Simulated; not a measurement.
# Nb2N2, r2SCAN with spin-orbit coupling: a self-consistent calculation at fixed positions

Program: an electronic-structure code (development build), plane waves with its own PAW datasets. The cell is strained, with displaced atoms. It was generated, and needn't be a real material.

## Input

Lengths are in Å, energies in eV and positions fractional. Keys for the starting density, mixing and convergence are left out.

```yaml
crystal:
  lattice:
    - [3.011744, 0.021354, -0.016366]
    - [-1.487378, 2.565646, 0.011738]
    - [-0.03027, 0.007593, 5.465282]
  atoms:
    - { symbol: Nb, position: [0.328453, 0.663409, 0.002269], spin: 1, spin_axis: [-0.00554, 0.00139, 0.99998] }
    - { symbol: Nb, position: [0.666595, 0.329153, 0.499652], spin: 1, spin_axis: [-0.00554, 0.00139, 0.99998] }
    - { symbol: "N", position: [0.334701, 0.673414, 0.386262] }
    - { symbol: "N", position: [0.681931, 0.347194, 0.879207] }
kpoints:
  mp_grid: { grid: [7, 7, 4], shift: [0.0, 0.5, 0.0] }
magnetization:
  noncollinear: true
  spin_orbit: true
scf:
  occupations: { method: fermi_dirac, width: 0.0894 }
hamiltonian:
  pseudopotentials: { kind: paw_fr }
  xc: r2scan
basis:
  ecutwfc: 500
```

## Result

- Free energy: -9885.6614 eV per cell, -2471.4154 eV per atom (its zero depends on the PAW datasets)
- Energy extrapolated to zero smearing: -9885.6397 eV per cell
- Valence electrons: 36
- k-points at the start of the run: 196
- Spin: spinor wavefunctions, with every site's spin moment under 0.01 μB

Electrons near each atom are the smooth valence density's integral over a sphere (radii in Å: Nb 1.40, N 1.02). The spheres may overlap, only waves up to 11 Å⁻¹ are summed, and the values aren't ionic charges.

| Atom | Electrons |
|---|---|
| Nb 1 | 12.81 |
| Nb 2 | 12.94 |
| N 3 | 5.64 |
| N 4 | 5.59 |

Long-wave Fourier components of the smooth valence density, as the integral over the cell of the density times exp(-iG·r), in electrons:

| h k l | d, Å | Re | Im |
|---|---|---|---|
| 0 0 1 | 5.465 | -0.12 | -0.03 |
| 0 0 2 | 2.732 | 12.9 | 6.21 |
| 1 0 0 | 2.616 | -8.50 | 0.06 |
| 1 -1 0 | 2.584 | -9.04 | -0.01 |
| 0 1 0 | 2.576 | -8.81 | 0.06 |
| 1 0 -1 | 2.367 | 3.73 | -5.35 |
| 1 0 1 | 2.352 | -2.96 | -4.93 |
| 1 -1 -1 | 2.346 | -3.02 | 5.00 |
| 0 1 1 | 2.333 | 2.79 | 4.89 |
| 0 1 -1 | 2.328 | -3.52 | 5.29 |
| 1 -1 1 | 2.326 | 3.31 | 5.00 |
| 1 0 -2 | 1.897 | -3.28 | 1.58 |
| 1 -1 -2 | 1.888 | -3.78 | 2.15 |
| 1 0 2 | 1.882 | -3.64 | -1.94 |

This state isn't known to be the ground state.
